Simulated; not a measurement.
# Sc3S3CoF2H2, LDA: a self-consistent calculation at fixed positions

Program: an electronic-structure code (development build), plane waves with its own PAW datasets. The cell is a stack of two films. It was generated, and needn't be a real material.

## Input

Lengths are in Å, energies in eV and positions fractional. Keys for the starting density, mixing and convergence are left out.

```yaml
crystal:
  lattice:
    - [3.465668, -0.016255, 0.037973]
    - [-0.023441, 5.050912, 0.019216]
    - [0.10298, 0.036139, 9.452129]
  atoms:
    - { symbol: Sc, position: [0.666594, 0.385086, 0.11143] }
    - { symbol: Sc, position: [0.199364, 0.853167, 0.31701] }
    - { symbol: Sc, position: [0.679773, 0.346167, 0.532132] }
    - { symbol: S, position: [0.656051, 0.86631, 0.115151] }
    - { symbol: S, position: [0.146617, 0.366206, 0.330924] }
    - { symbol: S, position: [0.656295, 0.855648, 0.536431] }
    - { symbol: Co, position: [0.263609, 0.670215, 0.720792] }
    - { symbol: F, position: [0.78237, 0.927133, 0.828653] }
    - { symbol: F, position: [0.281408, 0.487029, 0.894913] }
    - { symbol: H, position: [0.726811, 0.161733, 0.832638] }
    - { symbol: H, position: [0.24531, 0.250653, 0.91305] }
kpoints:
  mp_grid: { grid: [5, 4, 2], shift: [0.5, 0.0, 0.5] }
magnetization:
  spin_polarized: false
scf:
  occupations: { method: gaussian, width: 0.0359 }
  lower_state_search: "off"
hamiltonian:
  pseudopotentials: { kind: paw }
  xc: lda
basis:
  ecutwfc: 420
```

## Result

- Free energy: -15562.7404 eV per cell, -1414.7946 eV per atom (its zero depends on the PAW datasets)
- Energy extrapolated to zero smearing: -15562.7373 eV per cell
- Valence electrons: 84
- k-points at the start of the run: 20
- Spin: not polarised

Electrons near each atom are the smooth valence density's integral over a sphere (radii in Å: Sc 1.40, S 1.32, Co 1.39, F 0.96, H 0.66). The spheres may overlap, only waves up to 11 Å⁻¹ are summed, and the values aren't ionic charges.

| Atom | Electrons |
|---|---|
| Sc 1 | 9.57 |
| Sc 2 | 9.73 |
| Sc 3 | 9.66 |
| S 4 | 5.41 |
| S 5 | 5.52 |
| S 6 | 5.44 |
| Co 7 | 16.47 |
| F 8 | 6.65 |
| F 9 | 6.70 |
| H 10 | 0.57 |
| H 11 | 0.59 |

Long-wave Fourier components of the smooth valence density, as its integral over the cell times exp(-iG·r), in electrons:

| h k l | d, Å | Re | Im |
|---|---|---|---|
| 0 0 1 | 9.450 | -3.43 | 6.53 |
| 0 1 0 | 5.051 | -10.8 | 11.8 |
| 0 0 2 | 4.725 | -10.1 | -0.63 |
| 0 1 1 | 4.469 | -13.2 | -7.73 |
| 0 1 -1 | 4.440 | 9.47 | 3.96 |
| 1 0 0 | 3.465 | -7.20 | -4.85 |
| 0 1 2 | 3.464 | -4.36 | -11.9 |
| 0 1 -2 | 3.437 | -0.60 | -25.0 |
| 1 0 1 | 3.276 | 5.61 | 0.15 |
| 1 0 -1 | 3.230 | -8.10 | 4.12 |
| 0 0 3 | 3.150 | -5.01 | -6.22 |
| 1 -1 0 | 2.870 | -11.3 | 7.15 |
| 1 1 0 | 2.845 | 20.5 | 11.3 |
| 1 0 2 | 2.824 | 6.16 | 28.1 |

This state isn't known to be the ground state.
